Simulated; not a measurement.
# Ni3N, PBE: a self-consistent calculation at fixed positions

Program: an electronic-structure code (development build), plane waves with its own PAW datasets. The cell is a known structure type with other elements put in, then strained and with its atoms displaced. It was generated, and needn't be a real material.

## Input

Lengths are in Å, energies in eV and positions fractional. Keys for the starting density, mixing and convergence are left out.

```yaml
crystal:
  lattice:
    - [3.652717, -0.071775, -0.038557]
    - [-0.071775, 3.606206, 0.02082]
    - [-0.038557, 0.02082, 3.644282]
  atoms:
    - { symbol: Ni, position: [0.468272, 0.97686, 0.974879] }
    - { symbol: Ni, position: [0.023108, 0.501234, 0.002535] }
    - { symbol: Ni, position: [0.039451, 0.980209, 0.529868] }
    - { symbol: "N", position: [0.985382, 0.008628, 0.98054] }
kpoints:
  mp_grid: { grid: [5, 5, 5], shift: [0.5, 0.0, 0.0] }
magnetization:
  spin_polarized: false
scf:
  occupations: { method: fermi_dirac }
  lower_state_search: "off"
hamiltonian:
  pseudopotentials: { kind: paw }
  xc: pbe
basis:
  ecutwfc: 420
```

## Result

- Free energy: -17901.5028 eV per cell, -4475.3757 eV per atom (its zero depends on the PAW datasets)
- Energy extrapolated to zero smearing: -17901.4317 eV per cell
- Valence electrons: 59
- k-points at the start of the run: 63
- Spin: not polarised

Electrons near each atom are the smooth valence density's integral over a sphere (radii in Å: Ni 1.38, N 1.02). The spheres may overlap, only waves up to 11 Å⁻¹ are summed, and the values aren't ionic charges.

| Atom | Electrons |
|---|---|
| Ni 1 | 18.42 |
| Ni 2 | 18.44 |
| Ni 3 | 18.54 |
| N 4 | 5.50 |

Long-wave Fourier components of the smooth valence density, as its integral over the cell times exp(-iG·r), in electrons:

| h k l | d, Å | Re | Im |
|---|---|---|---|
| 1 0 0 | 3.650 | 18.1 | -8.37 |
| 0 0 1 | 3.643 | 18.4 | 5.33 |
| 0 1 0 | 3.604 | 18.0 | 3.86 |
| 1 -1 0 | 2.616 | -10.5 | -3.13 |
| 1 0 -1 | 2.606 | -9.78 | -1.53 |
| 0 1 1 | 2.576 | -10.2 | 5.06 |
| 1 0 1 | 2.552 | -7.85 | -0.47 |
| 0 1 -1 | 2.548 | -9.02 | -4.62 |
| 1 1 0 | 2.515 | -8.74 | -3.73 |
| 1 -1 -1 | 2.149 | -30.7 | 4.57 |
| 1 -1 1 | 2.103 | -28.5 | 5.78 |
| 1 1 -1 | 2.077 | -29.9 | -1.45 |
| 1 1 1 | 2.063 | -28.1 | 0.28 |
| 2 0 0 | 1.825 | 28.4 | -3.20 |

This state isn't known to be the ground state.
